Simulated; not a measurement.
# K2Se2Na2, PBE: a self-consistent calculation at fixed positions

Program: an electronic-structure code (development build), plane waves with its own PAW datasets. The cell is a known structure type with other elements put in, then strained and with its atoms displaced. It was generated, and needn't be a real material.

## Input

Lengths are in Å, energies in eV and positions fractional. Keys for the starting density, mixing and convergence are left out.

```yaml
crystal:
  lattice:
    - [4.895969, 0.024233, 0.004588]
    - [0.024233, 4.918828, 0.035066]
    - [0.007436, 0.05683, 7.85989]
  atoms:
    - { symbol: K, position: [0.24767, 0.264023, 0.639239] }
    - { symbol: K, position: [0.734416, 0.732225, 0.332032] }
    - { symbol: Se, position: [0.225208, 0.306418, 0.230794] }
    - { symbol: Se, position: [0.713552, 0.771146, 0.800743] }
    - { symbol: Na, position: [0.73129, 0.25432, 0.979666] }
    - { symbol: Na, position: [0.247265, 0.811542, 0.017985] }
kpoints:
  mp_grid: { grid: [4, 4, 3], shift: [0.5, 0.5, 0.5] }
magnetization:
  spin_polarized: false
scf:
  occupations: { method: fermi_dirac }
  lower_state_search: "off"
hamiltonian:
  pseudopotentials: { kind: paw }
  xc: pbe
basis:
  ecutwfc: 420
```

## Result

- Free energy: -16992.9584 eV per cell, -2832.1597 eV per atom (its zero depends on the PAW datasets)
- Energy extrapolated to zero smearing: -16992.9584 eV per cell
- Valence electrons: 68
- k-points at the start of the run: 24
- Spin: not polarised

Electrons near each atom are the smooth valence density's integral over a sphere (radii in Å: K 1.40, Se 1.40, Na 1.40). The spheres may overlap, only waves up to 11 Å⁻¹ are summed, and the values aren't ionic charges.

| Atom | Electrons |
|---|---|
| K 1 | 7.82 |
| K 2 | 7.83 |
| Se 3 | 14.99 |
| Se 4 | 14.99 |
| Na 5 | 8.30 |
| Na 6 | 8.30 |

Long-wave Fourier components of the smooth valence density, as the integral over the cell of the density times exp(-iG·r), in electrons:

| h k l | d, Å | Re | Im |
|---|---|---|---|
| 0 0 1 | 7.859 | 14.3 | -1.37 |
| 0 1 0 | 4.918 | -1.66 | 0.17 |
| 1 0 0 | 4.896 | -2.35 | -0.28 |
| 0 1 1 | 4.196 | -9.27 | 9.09 |
| 1 0 1 | 4.159 | -17.6 | -1.02 |
| 1 0 -1 | 4.152 | 15.2 | 7.71 |
| 0 1 -1 | 4.143 | 15.7 | -3.00 |
| 0 0 2 | 3.930 | -12.8 | 4.00 |
| 1 1 0 | 3.487 | -21.4 | -1.44 |
| 1 -1 0 | 3.453 | 19.4 | 6.80 |
| 1 1 1 | 3.201 | 15.8 | -0.69 |
| 1 1 -1 | 3.174 | 12.5 | -2.53 |
| 1 -1 -1 | 3.171 | -15.4 | -1.55 |
| 1 -1 1 | 3.151 | -13.4 | -2.50 |

This state isn't known to be the ground state.
